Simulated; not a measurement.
# OBiCe3, PBE0: a self-consistent calculation at fixed positions

Program: an electronic-structure code (development build), plane waves with its own PAW datasets. The cell is a known structure type with other elements put in, at an estimated volume. It was generated, and needn't be a real material.

## Input

Lengths are in Å, energies in eV and positions fractional. Keys for the starting density, mixing and convergence are left out.

```yaml
crystal:
  lattice:
    - [5.04110869, 0.0, 0.0]
    - [0.0, 5.04110869, 0.0]
    - [0.0, 0.0, 5.04110869]
  atoms:
    - { symbol: O, position: [0.5, 0.5, 0.5] }
    - { symbol: Bi, position: [0.0, 0.0, 0.0] }
    - { symbol: Ce, position: [0.0, 0.5, 0.5], spin: 1.0 }
    - { symbol: Ce, position: [0.5, 0.0, 0.5], spin: 1.0 }
    - { symbol: Ce, position: [0.5, 0.5, 0.0], spin: 1.0 }
kpoints:
  mp_grid: { grid: [4, 4, 4], shift: [0, 0, 0] }
magnetization:
  spin_polarized: true
scf:
  occupations: { method: cold, width: 0.0652 }
hamiltonian:
  pseudopotentials: { kind: paw }
  xc: pbe0
basis:
  ecutwfc: 420
```

## Result

- Free energy: -32703.1387 eV per cell, -6540.6277 eV per atom (its zero depends on the PAW datasets)
- Energy extrapolated to zero smearing: -32703.1387 eV per cell
- Valence electrons: 57
- k-points at the start of the run: 10
- Spin: collinear
- Total spin moment of the cell: about 6.0 μB

Electrons near each atom are the smooth valence density's integral over a sphere (radii in Å: O 0.95, Bi 1.40, Ce 1.40). The spheres may overlap, only waves up to 11 Å⁻¹ are summed, and the values aren't ionic charges. The spin moments are the program's own, from other spheres that don't overlap.

| Atom | Electrons | Spin moment, μB |
|---|---|---|
| O 1 | 5.71 | 0.02 |
| Bi 2 | 12.94 | -0.01 |
| Ce 3 | 9.40 | 1.20 |
| Ce 4 | 9.40 | 1.20 |
| Ce 5 | 9.40 | 1.20 |

Long-wave Fourier components of the smooth valence density, as its integral over the cell times exp(-iG·r), in electrons:

| h k l | d, Å | Re | Im |
|---|---|---|---|
| 0 0 1 | 5.041 | -1.92 | 0.00 |
| 0 1 0 | 5.041 | -1.92 | 0.00 |
| 1 0 0 | 5.041 | -1.92 | 0.00 |
| 0 1 1 | 3.565 | 8.37 | 0.00 |
| 0 1 -1 | 3.565 | 8.37 | 0.00 |
| 1 0 1 | 3.565 | 8.37 | 0.00 |
| 1 0 -1 | 3.565 | 8.37 | 0.00 |
| 1 1 0 | 3.565 | 8.37 | 0.00 |
| 1 -1 0 | 3.565 | 8.37 | 0.00 |
| 1 1 1 | 2.910 | 16.1 | 0.00 |
| 1 1 -1 | 2.910 | 16.1 | 0.00 |
| 1 -1 1 | 2.910 | 16.1 | 0.00 |
| 1 -1 -1 | 2.910 | 16.1 | 0.00 |
| 0 0 2 | 2.521 | 20.1 | 0.00 |

This state isn't known to be the ground state. A hybrid can settle in a wrong state on a partly filled d or f shell, so these values are doubtful.
